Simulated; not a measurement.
# PBO4, PBE: a self-consistent calculation at fixed positions

Program: an electronic-structure code (development build), plane waves with its own PAW datasets. The cell is a known structure type with other elements put in, at an estimated volume. It was generated, and needn't be a real material.

## Input

Lengths are in Å, energies in eV and positions fractional. Keys for the starting density, mixing and convergence are left out.

```yaml
crystal:
  lattice:
    - [0.0, 4.407806, 0.0]
    - [4.407806, 0.0, 0.0]
    - [2.203903, 2.203903, -3.359741]
  atoms:
    - { symbol: P, position: [0.0, 0.0, 0.0] }
    - { symbol: B, position: [0.75, 0.25, 0.5] }
    - { symbol: O, position: [0.4, 0.3, 0.72] }
    - { symbol: O, position: [0.7, 0.12, 0.28] }
    - { symbol: O, position: [0.88, 0.98, 0.72] }
    - { symbol: O, position: [0.02, 0.6, 0.28] }
kpoints:
  mp_grid: { grid: [5, 5, 5], shift: [0.0, 0.0, 0.0] }
magnetization:
  spin_polarized: false
scf:
  occupations: { method: fermi_dirac, width: 0.0542 }
  lower_state_search: "off"
hamiltonian:
  pseudopotentials: { kind: paw }
  xc: pbe
basis:
  ecutwfc: 420
```

## Result

- Free energy: -3184.3607 eV per cell, -530.7268 eV per atom (its zero depends on the PAW datasets)
- Energy extrapolated to zero smearing: -3184.3607 eV per cell
- Valence electrons: 32
- k-points at the start of the run: 21
- Spin: not polarised

Electrons near each atom are the smooth valence density's integral over a sphere (radii in Å: P 1.39, B 1.15, O 0.95). The spheres may overlap, only waves up to 11 Å⁻¹ are summed, and the values aren't ionic charges.

| Atom | Electrons |
|---|---|
| P 1 | 7.72 |
| B 2 | 4.98 |
| O 3 | 5.91 |
| O 4 | 5.91 |
| O 5 | 5.91 |
| O 6 | 5.91 |

Long-wave Fourier components of the smooth valence density, as its integral over the cell times exp(-iG·r), in electrons:

| h k l | d, Å | Re | Im |
|---|---|---|---|
| 0 1 0 | 3.686 | 5.06 | -6.02 |
| 0 1 1 | 3.686 | 5.06 | 6.02 |
| 1 0 0 | 3.686 | 5.06 | 6.02 |
| 1 0 1 | 3.686 | 5.06 | -6.02 |
| 0 0 1 | 3.360 | -3.03 | 0.00 |
| 1 1 1 | 3.117 | -0.20 | 0.00 |
| 1 -1 0 | 3.117 | -0.20 | 0.00 |
| 1 1 0 | 2.285 | 1.39 | 11.9 |
| 1 1 2 | 2.285 | 1.39 | -11.9 |
| 1 -1 1 | 2.285 | 1.39 | 11.9 |
| 1 -1 -1 | 2.285 | 1.39 | -11.9 |
| 0 2 1 | 2.204 | -8.50 | 0.00 |
| 2 0 1 | 2.204 | -8.50 | 0.00 |
| 0 1 2 | 1.997 | -2.24 | 1.37 |

This state isn't known to be the ground state.
